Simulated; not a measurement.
# Ti3Pd, a composed functional: a self-consistent calculation at fixed positions

Program: an electronic-structure code (development build), plane waves with its own PAW datasets. The cell is a known structure type with other elements put in, at an estimated volume. It was generated, and needn't be a real material.

## Input

Lengths are in Å, energies in eV and positions fractional. Keys for the starting density, mixing and convergence are left out.

```yaml
crystal:
  lattice:
    - [4.103875, 0.0, 0.0]
    - [0.0, 4.103875, 0.0]
    - [0.0, 0.0, 4.103875]
  atoms:
    - { symbol: Ti, position: [0.0, 0.5, 0.5] }
    - { symbol: Ti, position: [0.5, 0.0, 0.5] }
    - { symbol: Ti, position: [0.5, 0.5, 0.0] }
    - { symbol: Pd, position: [0.0, 0.0, 0.0] }
kpoints:
  mp_grid: { grid: [3, 3, 3], shift: [0, 0, 0] }
magnetization:
  spin_polarized: false
scf:
  occupations: { method: methfessel_paxton, width: 0.0127 }
hamiltonian:
  pseudopotentials: { kind: paw }
  xc: { exchange: pbe, correlation: pbe, exx: { coeff: 0.213 } }
basis:
  ecutwfc: 420
```

## Result

The hybrid ran on the mesh above. Its free energy and density were then corrected to a 5×5×5 mesh, by adding the change that a PBE run showed between the two meshes.

- Free energy: -14472.9406 eV per cell, -3618.2351 eV per atom (its zero depends on the PAW datasets)
- Valence electrons: 54
- k-points at the start of the run: 4
- Spin: not polarised

Electrons near each atom are the smooth valence density's integral over a sphere (radii in Å: Ti 1.40, Pd 1.40). The spheres may overlap, only waves up to 11 Å⁻¹ are summed, and the values aren't ionic charges.

| Atom | Electrons |
|---|---|
| Ti 1 | 10.79 |
| Ti 2 | 10.79 |
| Ti 3 | 10.79 |
| Pd 4 | 17.41 |

Long-wave Fourier components of the smooth valence density, as its integral over the cell times exp(-iG·r), in electrons:

| h k l | d, Å | Re | Im |
|---|---|---|---|
| 0 0 1 | 4.104 | 5.20 | 0.00 |
| 0 1 0 | 4.104 | 5.20 | 0.00 |
| 1 0 0 | 4.104 | 5.20 | 0.00 |
| 0 1 1 | 2.902 | 4.40 | 0.00 |
| 0 1 -1 | 2.902 | 4.40 | 0.00 |
| 1 0 1 | 2.902 | 4.40 | 0.00 |
| 1 0 -1 | 2.902 | 4.40 | 0.00 |
| 1 1 0 | 2.902 | 4.40 | 0.00 |
| 1 -1 0 | 2.902 | 4.40 | 0.00 |
| 1 1 1 | 2.369 | 26.5 | 0.00 |
| 1 1 -1 | 2.369 | 26.5 | 0.00 |
| 1 -1 1 | 2.369 | 26.5 | 0.00 |
| 1 -1 -1 | 2.369 | 26.5 | 0.00 |
| 0 0 2 | 2.052 | 22.3 | 0.00 |

This state isn't known to be the ground state.
